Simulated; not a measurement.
# SC2H3, PBE: a self-consistent calculation at fixed positions

Program: an electronic-structure code (development build), plane waves with its own PAW datasets. The system is an isolated atom, molecule or cluster in a periodic box.

## Input

Lengths are in Å, energies in eV and positions fractional. Keys for the starting density, mixing and convergence are left out.

```yaml
crystal:
  lattice:
    - [11.353561, 0.0, 0.0]
    - [0.0, 11.397067, 0.0]
    - [0.0, 0.0, 11.33616]
  atoms:
    - { symbol: S, position: [0.597569299, 0.3916276, 0.495894553] }
    - { symbol: C, position: [0.530597443, 0.504682148, 0.464077782] }
    - { symbol: C, position: [0.457912447, 0.568047349, 0.559759202], spin: 1.0 }
    - { symbol: H, position: [0.533482335, 0.544146855, 0.378240275] }
    - { symbol: H, position: [0.402430701, 0.506284314, 0.604260447] }
    - { symbol: H, position: [0.516801159, 0.6083724, 0.621759725] }
kpoints:
  mp_grid: { grid: [1, 1, 1], shift: [0.0, 0.0, 0.0] }
magnetization:
  spin_polarized: true
scf:
  occupations: { method: gaussian, width: 0.1345 }
hamiltonian:
  pseudopotentials: { kind: paw }
  xc: pbe
basis:
  ecutwfc: 420
```

## Result

- Free energy: -1448.5724 eV per cell, -241.4287 eV per atom (its zero depends on the PAW datasets)
- Energy extrapolated to zero smearing: -1448.5724 eV per cell
- Valence electrons: 17
- k-points at the start of the run: 1
- Spin: collinear
- Total spin moment of the cell: about 1.0 μB

Electrons near each atom are the smooth valence density's integral over a sphere (radii in Å: S 1.32, C 1.06, H 0.66). The spheres may overlap, only waves up to 11 Å⁻¹ are summed, and the values aren't ionic charges. The spin moments are the program's own, from other spheres that don't overlap.

| Atom | Electrons | Spin moment, μB |
|---|---|---|
| S 1 | 5.76 | 0.04 |
| C 2 | 4.48 | 0.00 |
| C 3 | 4.24 | 0.16 |
| H 4 | 0.90 | 0.00 |
| H 5 | 0.89 | 0.00 |
| H 6 | 0.88 | 0.00 |

Long-wave Fourier components of the smooth valence density, as its integral over the cell times exp(-iG·r), in electrons:

| h k l | d, Å | Re | Im |
|---|---|---|---|
| 0 1 0 | 11.397 | -14.3 | -1.01 |
| 1 0 0 | 11.354 | -14.8 | 2.74 |
| 0 0 1 | 11.336 | -15.1 | 1.00 |
| 1 1 0 | 8.043 | 14.9 | -1.60 |
| 1 -1 0 | 8.043 | 10.3 | -2.32 |
| 0 1 1 | 8.037 | 11.9 | 0.43 |
| 0 1 -1 | 8.037 | 13.6 | 1.96 |
| 1 0 1 | 8.022 | 14.1 | -3.53 |
| 1 0 -1 | 8.022 | 12.1 | -1.73 |
| 1 1 1 | 6.560 | -13.4 | 2.09 |
| 1 1 -1 | 6.560 | -13.2 | 0.56 |
| 1 -1 1 | 6.560 | -10.7 | 3.03 |
| 1 -1 -1 | 6.560 | -7.31 | 1.90 |
| 0 2 0 | 5.699 | 8.35 | 0.58 |

This state isn't known to be the ground state.
